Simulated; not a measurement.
# AuMoSb2, a composed functional: a self-consistent calculation at fixed positions

Program: an electronic-structure code (development build), plane waves with its own PAW datasets. The cell is a known structure type with other elements put in, then strained and with its atoms displaced. It was generated, and needn't be a real material.

## Input

Lengths are in Å, energies in eV and positions fractional. Keys for the starting density, mixing and convergence are left out.

```yaml
crystal:
  lattice:
    - [1.791264, 3.248318, 0.007965]
    - [-1.905907, 3.314507, -0.030089]
    - [-1.789511, 1.100653, 7.384623]
  atoms:
    - { symbol: Au, position: [0.797323, 0.354583, 0.509373] }
    - { symbol: Mo, position: [0.344635, 0.397857, 0.002653] }
    - { symbol: Sb, position: [0.947581, 0.184465, 0.807479] }
    - { symbol: Sb, position: [0.7002, 0.606941, 0.15607] }
kpoints:
  mp_grid: { grid: [6, 6, 3], shift: [0.5, 0.5, 0.0] }
magnetization:
  spin_polarized: false
scf:
  occupations: { method: fermi_dirac, width: 0.0229 }
  lower_state_search: "off"
hamiltonian:
  pseudopotentials: { kind: paw }
  xc:
    exchange: { pbe: { weight: 1.0, kappa: 0.687, mu: 0.1166 } }
    correlation: lyp
basis:
  ecutwfc: 420
```

## Result

- Free energy: -30614.9351 eV per cell, -7653.7338 eV per atom (its zero depends on the PAW datasets)
- Energy extrapolated to zero smearing: -30614.9335 eV per cell
- Valence electrons: 63
- k-points at the start of the run: 54
- Spin: not polarised

Electrons near each atom are the smooth valence density's integral over a sphere (radii in Å: Au 1.40, Mo 1.40, Sb 1.40). The spheres may overlap, only waves up to 11 Å⁻¹ are summed, and the values aren't ionic charges.

| Atom | Electrons |
|---|---|
| Au 1 | 18.09 |
| Mo 2 | 13.37 |
| Sb 3 | 13.72 |
| Sb 4 | 13.71 |

Long-wave Fourier components of the smooth valence density, as its integral over the cell times exp(-iG·r), in electrons:

| h k l | d, Å | Re | Im |
|---|---|---|---|
| 0 0 1 | 7.406 | 7.42 | 2.23 |
| 0 0 2 | 3.703 | 11.3 | -4.72 |
| 1 1 0 | 3.248 | 9.89 | -17.5 |
| 0 1 1 | 3.224 | 11.5 | 14.3 |
| 0 1 0 | 3.154 | -17.6 | -17.3 |
| 1 0 0 | 3.146 | 4.84 | 16.6 |
| 1 1 1 | 3.140 | -7.03 | 19.8 |
| 1 0 -1 | 3.038 | -10.1 | -22.6 |
| 1 1 -1 | 2.832 | -6.26 | 1.50 |
| 0 1 2 | 2.791 | -3.75 | 0.14 |
| 1 0 1 | 2.772 | -2.56 | -1.20 |
| 0 1 -1 | 2.661 | -12.9 | -3.48 |
| 1 1 2 | 2.631 | -1.16 | 10.8 |
| 1 0 -2 | 2.564 | -11.4 | -7.26 |

This state isn't known to be the ground state.
